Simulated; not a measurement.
# P2Be2Li2, r2SCAN: a self-consistent calculation at fixed positions

Program: an electronic-structure code (development build), plane waves with its own PAW datasets. The cell is a crystal's, with a point defect. It was generated, and needn't be a real material. It carries a charge of +2 e.

## Input

Lengths are in Å, energies in eV and positions fractional. Keys for the starting density, mixing and convergence are left out.

```yaml
crystal:
  lattice:
    - [3.623396, 0.009757, 0.026649]
    - [0.009757, 3.631409, 0.072779]
    - [0.044442, 0.121373, 5.868251]
  atoms:
    - { symbol: P, position: [0.014989, 0.034887, 0.024768] }
    - { symbol: Be, position: [0.546633, 0.443839, 0.05083] }
    - { symbol: Li, position: [0.49714, 0.006749, 0.623724] }
    - { symbol: Li, position: [0.972197, 0.575862, 0.312092] }
    - { symbol: P, position: [0.57996, 0.012846, 0.258981] }
    - { symbol: Be, position: [0.023636, 0.507377, 0.79102] }
kpoints:
  mp_grid: { grid: [5, 5, 3], shift: [0.5, 0.0, 0.5] }
magnetization:
  spin_polarized: false
scf:
  occupations: { method: gaussian, width: 0.2301 }
  lower_state_search: "off"
hamiltonian:
  pseudopotentials: { kind: paw }
  xc: r2scan
total_charge: 2
basis:
  ecutwfc: 500
```

## Result

- Free energy: -2126.2866 eV per cell, -354.3811 eV per atom (its zero depends on the PAW datasets)
- Energy extrapolated to zero smearing: -2126.2668 eV per cell
- Valence electrons: 18
- k-points at the start of the run: 38
- Spin: not polarised

Electrons near each atom are the smooth valence density's integral over a sphere (radii in Å: P 1.39, Be 1.31, Li 1.40). The spheres may overlap, only waves up to 11 Å⁻¹ are summed, and the values aren't ionic charges.

| Atom | Electrons |
|---|---|
| P 1 | 4.73 |
| Be 2 | 2.08 |
| Li 3 | 2.69 |
| Li 4 | 3.10 |
| P 5 | 4.84 |
| Be 6 | 1.49 |

Long-wave Fourier components of the smooth valence density, as the integral over the cell of the density times exp(-iG·r), in electrons:

| h k l | d, Å | Re | Im |
|---|---|---|---|
| 0 0 1 | 5.864 | 2.51 | -4.08 |
| 0 1 0 | 3.629 | 3.55 | -0.16 |
| 1 0 0 | 3.623 | 0.05 | 1.56 |
| 0 1 1 | 3.144 | 0.81 | -0.59 |
| 1 0 1 | 3.103 | 3.66 | -1.28 |
| 1 0 -1 | 3.062 | 0.92 | 0.86 |
| 0 1 -1 | 3.031 | -0.36 | -1.36 |
| 0 0 2 | 2.932 | -1.42 | -0.74 |
| 1 1 0 | 2.570 | -3.07 | 0.98 |
| 1 -1 0 | 2.558 | -2.94 | -0.71 |
| 1 1 1 | 2.389 | 3.71 | 0.27 |
| 1 -1 -1 | 2.360 | 3.04 | -0.14 |
| 1 -1 1 | 2.329 | 1.85 | 0.87 |
| 0 1 2 | 2.327 | 0.24 | -3.64 |

This state isn't known to be the ground state.
